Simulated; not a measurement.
# Ge2Zn2P4, r2SCAN: a self-consistent calculation at fixed positions

Program: an electronic-structure code (development build), plane waves with its own PAW datasets. The cell is strained, with displaced atoms. It was generated, and needn't be a real material.

## Input

Lengths are in Å, energies in eV and positions fractional. Keys for the starting density, mixing and convergence are left out.

```yaml
crystal:
  lattice:
    - [0.012592, 5.397603, 0.004836]
    - [5.41971, 0.012592, -0.010057]
    - [2.726061, 2.700332, -5.359482]
  atoms:
    - { symbol: Ge, position: [0.486573, 0.480709, 0.995372] }
    - { symbol: Ge, position: [0.281935, 0.801161, 0.444565] }
    - { symbol: Zn, position: [0.994537, 0.003611, 0.977842] }
    - { symbol: Zn, position: [0.73505, 0.27068, 0.492763] }
    - { symbol: P, position: [0.333534, 0.409361, 0.739025] }
    - { symbol: P, position: [0.600092, 0.104587, 0.27334] }
    - { symbol: P, position: [0.843209, 0.8685, 0.753497] }
    - { symbol: P, position: [0.135847, 0.560606, 0.264754] }
kpoints:
  mp_grid: { grid: [4, 4, 4], shift: [0.5, 0.0, 0.5] }
magnetization:
  spin_polarized: false
scf:
  occupations: { method: fermi_dirac, width: 0.0463 }
  lower_state_search: "off"
hamiltonian:
  pseudopotentials: { kind: paw }
  xc: r2scan
basis:
  ecutwfc: 500
```

## Result

- Free energy: -18293.9396 eV per cell, -2286.7424 eV per atom (its zero depends on the PAW datasets)
- Energy extrapolated to zero smearing: -18293.9396 eV per cell
- Valence electrons: 72
- k-points at the start of the run: 32
- Spin: not polarised

Electrons near each atom are the smooth valence density's integral over a sphere (radii in Å: Ge 1.40, Zn 1.40, P 1.39). The spheres may overlap, only waves up to 11 Å⁻¹ are summed, and the values aren't ionic charges.

| Atom | Electrons |
|---|---|
| Ge 1 | 13.33 |
| Ge 2 | 13.46 |
| Zn 3 | 11.41 |
| Zn 4 | 11.65 |
| P 5 | 4.69 |
| P 6 | 5.09 |
| P 7 | 4.62 |
| P 8 | 4.77 |

Long-wave Fourier components of the smooth valence density, as the integral over the cell of the density times exp(-iG·r), in electrons:

| h k l | d, Å | Re | Im |
|---|---|---|---|
| 0 0 1 | 5.357 | -0.41 | -2.70 |
| 0 1 1 | 4.843 | -1.60 | -1.80 |
| 0 1 0 | 4.829 | -0.06 | -0.76 |
| 1 0 0 | 4.824 | -5.13 | -2.63 |
| 1 0 1 | 4.817 | -2.02 | 2.81 |
| 1 1 1 | 3.833 | -0.23 | 5.89 |
| 1 -1 0 | 3.816 | 0.24 | -0.47 |
| 1 1 2 | 3.119 | 37.1 | -0.61 |
| 1 1 0 | 3.115 | 33.6 | 4.59 |
| 1 -1 -1 | 3.114 | 37.1 | -9.48 |
| 1 -1 1 | 3.102 | 35.2 | 15.5 |
| 0 1 2 | 2.987 | -4.58 | 1.35 |
| 1 0 -1 | 2.981 | 4.68 | -1.92 |
| 0 1 -1 | 2.977 | -4.94 | -1.17 |

This state isn't known to be the ground state.
